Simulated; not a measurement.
# Co2Sc4, PBE: a self-consistent calculation at fixed positions

Program: an electronic-structure code (development build), plane waves with its own PAW datasets. The cell is a slab in vacuum. It was generated, and needn't be a real material.

## Input

Lengths are in Å, energies in eV and positions fractional. Keys for the starting density, mixing and convergence are left out.

```yaml
crystal:
  lattice:
    - [5.201384, 0.0, 0.0]
    - [-1.652129, 5.369131, 0.0]
    - [0.0, 0.0, 15.394054]
  atoms:
    - { symbol: Co, position: [0.835598, 0.140953, 0.061108] }
    - { symbol: Co, position: [0.654796, 0.305616, 0.196526] }
    - { symbol: Sc, position: [0.801649, 0.617976, 0.038312] }
    - { symbol: Sc, position: [0.371757, 0.00266, 0.091037] }
    - { symbol: Sc, position: [0.724197, 0.856928, 0.234267] }
    - { symbol: Sc, position: [0.163763, 0.478326, 0.172693] }
kpoints:
  mp_grid: { grid: [4, 4, 1], shift: [0.0, 0.5, 0.0] }
magnetization:
  spin_polarized: false
scf:
  occupations: { method: fermi_dirac }
  lower_state_search: "off"
hamiltonian:
  pseudopotentials: { kind: paw }
  xc: pbe
basis:
  ecutwfc: 420
```

## Result

- Free energy: -18791.1276 eV per cell, -3131.8546 eV per atom (its zero depends on the PAW datasets)
- Energy extrapolated to zero smearing: -18790.9574 eV per cell
- Valence electrons: 78
- k-points at the start of the run: 8
- Spin: not polarised

Electrons near each atom are the smooth valence density's integral over a sphere (radii in Å: Co 1.39, Sc 1.40). The spheres may overlap, only waves up to 11 Å⁻¹ are summed, and the values aren't ionic charges.

| Atom | Electrons |
|---|---|
| Co 1 | 16.51 |
| Co 2 | 16.50 |
| Sc 3 | 9.37 |
| Sc 4 | 9.64 |
| Sc 5 | 9.35 |
| Sc 6 | 9.48 |

Long-wave Fourier components of the smooth valence density, as its integral over the cell times exp(-iG·r), in electrons:

| h k l | d, Å | Re | Im |
|---|---|---|---|
| 0 0 1 | 15.394 | 46.6 | -50.6 |
| 0 0 2 | 7.697 | -3.47 | -45.2 |
| 0 1 0 | 5.369 | 3.56 | -15.0 |
| 0 0 3 | 5.131 | -13.0 | -11.1 |
| 0 1 1 | 5.070 | -5.96 | -9.45 |
| 0 1 -1 | 5.070 | 15.8 | -10.4 |
| 1 0 0 | 4.971 | -1.02 | 28.4 |
| 1 0 1 | 4.731 | 20.9 | 21.3 |
| 1 0 -1 | 4.731 | -13.1 | 10.9 |
| 0 1 2 | 4.404 | -5.14 | -0.51 |
| 0 1 -2 | 4.404 | 21.7 | 4.10 |
| 1 -1 0 | 4.339 | -13.7 | 1.97 |
| 1 -1 1 | 4.176 | -8.58 | 10.6 |
| 1 -1 -1 | 4.176 | -10.9 | -8.53 |

This state isn't known to be the ground state.
